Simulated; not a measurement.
# Ir2YSi2, r2SCAN: a self-consistent calculation at fixed positions

Program: an electronic-structure code (development build), plane waves with its own PAW datasets. The cell is a known structure type with other elements put in, at an estimated volume. It was generated, and needn't be a real material.

## Input

Lengths are in Å, energies in eV and positions fractional. Keys for the starting density, mixing and convergence are left out.

```yaml
crystal:
  lattice:
    - [0.0, 4.020386, 0.0]
    - [4.020386, 0.0, 0.0]
    - [2.010193, 2.010193, -4.946784]
  atoms:
    - { symbol: Ir, position: [0.75, 0.25, 0.5] }
    - { symbol: Ir, position: [0.25, 0.75, 0.5] }
    - { symbol: "Y", position: [0.0, 0.0, 0.0] }
    - { symbol: Si, position: [0.375, 0.375, 0.25] }
    - { symbol: Si, position: [0.625, 0.625, 0.75] }
kpoints:
  mp_grid: { grid: [5, 5, 4], shift: [0.5, 0.5, 0.0] }
magnetization:
  spin_polarized: false
scf:
  occupations: { method: fermi_dirac, width: 0.036 }
  lower_state_search: "off"
hamiltonian:
  pseudopotentials: { kind: paw }
  xc: r2scan
basis:
  ecutwfc: 500
```

## Result

- Free energy: -29041.1394 eV per cell, -5808.2279 eV per atom (its zero depends on the PAW datasets)
- Energy extrapolated to zero smearing: -29041.1347 eV per cell
- Valence electrons: 53
- k-points at the start of the run: 33
- Spin: not polarised

Electrons near each atom are the smooth valence density's integral over a sphere (radii in Å: Ir 1.40, Y 1.40, Si 1.40). The spheres may overlap, only waves up to 11 Å⁻¹ are summed, and the values aren't ionic charges.

| Atom | Electrons |
|---|---|
| Ir 1 | 16.45 |
| Ir 2 | 16.45 |
| Y 3 | 8.88 |
| Si 4 | 4.22 |
| Si 5 | 4.22 |

Long-wave Fourier components of the smooth valence density, as its integral over the cell times exp(-iG·r), in electrons:

| h k l | d, Å | Re | Im |
|---|---|---|---|
| 0 0 1 | 4.947 | -19.7 | 0.00 |
| 0 1 0 | 3.725 | 4.02 | 0.00 |
| 0 1 1 | 3.725 | 4.02 | 0.00 |
| 1 0 0 | 3.725 | 4.02 | 0.00 |
| 1 0 1 | 3.725 | 4.02 | 0.00 |
| 1 1 1 | 2.843 | -12.3 | 0.00 |
| 1 -1 0 | 2.843 | -12.3 | 0.00 |
| 0 1 2 | 2.550 | 5.09 | 0.00 |
| 0 1 -1 | 2.550 | 5.09 | 0.00 |
| 1 0 2 | 2.550 | 5.09 | 0.00 |
| 1 0 -1 | 2.550 | 5.09 | 0.00 |
| 0 0 2 | 2.473 | 18.8 | 0.00 |
| 1 1 0 | 2.465 | 19.9 | 0.00 |
| 1 1 2 | 2.465 | 19.8 | 0.00 |

This state isn't known to be the ground state.
